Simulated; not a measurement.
# AgNNb3, r2SCAN +U: a self-consistent calculation at fixed positions

Program: an electronic-structure code (development build), plane waves with its own PAW datasets. The cell is a known structure type with other elements put in, at an estimated volume. It was generated, and needn't be a real material.

## Input

Lengths are in Å, energies in eV and positions fractional. Keys for the starting density, mixing and convergence are left out.

```yaml
crystal:
  lattice:
    - [4.155461, 0.0, 0.0]
    - [0.0, 4.155461, 0.0]
    - [0.0, 0.0, 4.155461]
  atoms:
    - { symbol: Ag, position: [0.0, 0.0, 0.0] }
    - { symbol: "N", position: [0.5, 0.5, 0.5] }
    - { symbol: Nb, position: [0.0, 0.5, 0.5] }
    - { symbol: Nb, position: [0.5, 0.0, 0.5] }
    - { symbol: Nb, position: [0.5, 0.5, 0.0] }
kpoints:
  mp_grid: { grid: [4, 4, 4], shift: [0.5, 0.5, 0.5] }
magnetization:
  spin_polarized: false
scf:
  occupations: { method: fermi_dirac }
  lower_state_search: "off"
hamiltonian:
  pseudopotentials: { kind: paw }
  xc: r2scan
  hubbard:
    projectors: all-electron-ortho-atomic
    sites: [{ species: Ag, l: d, u_eff: 3.48 }]
basis:
  ecutwfc: 500
```

## Result

- Free energy: -21680.8811 eV per cell, -4336.1762 eV per atom (its zero depends on the PAW datasets)
- Energy extrapolated to zero smearing: -21680.8185 eV per cell
- Valence electrons: 63
- k-points at the start of the run: 4
- Spin: not polarised

Electrons near each atom are the smooth valence density's integral over a sphere (radii in Å: Ag 1.40, N 1.02, Nb 1.40). The spheres may overlap, only waves up to 11 Å⁻¹ are summed, and the values aren't ionic charges.

| Atom | Electrons |
|---|---|
| Ag 1 | 18.44 |
| N 2 | 5.37 |
| Nb 3 | 11.69 |
| Nb 4 | 11.69 |
| Nb 5 | 11.69 |

Eigenvalues of the Hubbard occupation matrices (for one spin):

- Ag 1 4d: 0.96 0.96 0.96 0.98 0.98

Long-wave Fourier components of the smooth valence density, as its integral over the cell times exp(-iG·r), in electrons:

| h k l | d, Å | Re | Im |
|---|---|---|---|
| 0 0 1 | 4.155 | 2.16 | 0.00 |
| 0 1 0 | 4.155 | 2.16 | 0.00 |
| 1 0 0 | 4.155 | 2.16 | 0.00 |
| 0 1 1 | 2.938 | 9.14 | 0.00 |
| 0 1 -1 | 2.938 | 9.14 | 0.00 |
| 1 0 1 | 2.938 | 9.14 | 0.00 |
| 1 0 -1 | 2.938 | 9.14 | 0.00 |
| 1 1 0 | 2.938 | 9.14 | 0.00 |
| 1 -1 0 | 2.938 | 9.14 | 0.00 |
| 1 1 1 | 2.399 | 22.7 | 0.00 |
| 1 1 -1 | 2.399 | 22.7 | 0.00 |
| 1 -1 1 | 2.399 | 22.7 | 0.00 |
| 1 -1 -1 | 2.399 | 22.7 | 0.00 |
| 0 0 2 | 2.078 | 23.0 | 0.00 |

This state isn't known to be the ground state.
